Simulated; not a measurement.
# Fe3Si, PBEsol: a self-consistent calculation at fixed positions

Program: an electronic-structure code (development build), plane waves with its own PAW datasets. The cell matches entry 9015110 of the Crystallography Open Database, at 0.965 times its volume per atom.

## Input

Lengths are in Å, energies in eV and positions fractional. Keys for the starting density, mixing and convergence are left out.

```yaml
crystal:
  lattice:
    - [0.0, 2.79454029, 2.79454029]
    - [2.79454029, 0.0, 2.79454029]
    - [2.79454029, 2.79454029, 0.0]
  atoms:
    - { symbol: Fe, position: [0.5, 0.5, 0.5], spin: 4, spin_axis: [0.53452, 0.80178, 0.26726] }
    - { symbol: Fe, position: [0.25, 0.25, 0.25], spin: 4, spin_axis: [-0.8165, -0.40825, 0.40825] }
    - { symbol: Fe, position: [0.75, 0.75, 0.75], spin: 4, spin_axis: [0.53452, 0.80178, 0.26726] }
    - { symbol: Si, position: [0.0, 0.0, 0.0] }
kpoints:
  mp_grid: { grid: [6, 6, 6], shift: [0.0, 0.0, 0.0] }
magnetization:
  noncollinear: true
  spin_orbit: false
scf:
  occupations: { method: methfessel_paxton, width: 0.057 }
hamiltonian:
  pseudopotentials: { kind: paw }
  xc: pbesol
basis:
  ecutwfc: 420
```

## Result

- Free energy: -13969.5555 eV per cell, -3492.3889 eV per atom (its zero depends on the PAW datasets)
- Energy extrapolated to zero smearing: -13969.5554 eV per cell
- Valence electrons: 52
- k-points at the start of the run: 16
- Spin: spinor wavefunctions
- Total spin moment of the cell: about (0.6, 3.8, 3.1) μB

Electrons near each atom are the smooth valence density's integral over a sphere (radii in Å: Fe 1.40, Si 1.40). The spheres may overlap, only waves up to 11 Å⁻¹ are summed, and the values aren't ionic charges. The spin moments are the program's own, under a smooth weight round each atom that overlaps its neighbours', so an atom can show some of a neighbour's spin and they needn't add up to the total.

| Atom | Electrons | Spin moment (x, y, z), μB |
|---|---|---|
| Fe 1 | 16.13 | 0.31, 1.86, 1.54 |
| Fe 2 | 16.29 | 0.16, 0.97, 0.80 |
| Fe 3 | 16.29 | 0.16, 0.97, 0.81 |
| Si 4 | 3.93 | 0.00, -0.01, -0.01 |

Long-wave Fourier components of the smooth valence density, as its integral over the cell times exp(-iG·r), in electrons:

| h k l | d, Å | Re | Im |
|---|---|---|---|
| 0 0 1 | 3.227 | -10.6 | 0.00 |
| 0 1 0 | 3.227 | -10.6 | 0.00 |
| 1 0 0 | 3.227 | -10.6 | 0.00 |
| 1 1 1 | 3.227 | -10.6 | 0.00 |
| 0 1 1 | 2.795 | -10.2 | 0.00 |
| 1 0 1 | 2.795 | -10.2 | 0.00 |
| 1 1 0 | 2.795 | -10.2 | 0.00 |
| 0 1 -1 | 1.976 | 24.7 | 0.00 |
| 1 0 -1 | 1.976 | 24.7 | 0.00 |
| 1 1 2 | 1.976 | 24.7 | 0.00 |
| 1 -1 0 | 1.976 | 24.7 | 0.00 |
| 1 2 1 | 1.976 | 24.7 | 0.00 |
| 2 1 1 | 1.976 | 24.7 | 0.00 |
| 0 1 2 | 1.685 | -7.09 | 0.00 |

This state isn't known to be the ground state.
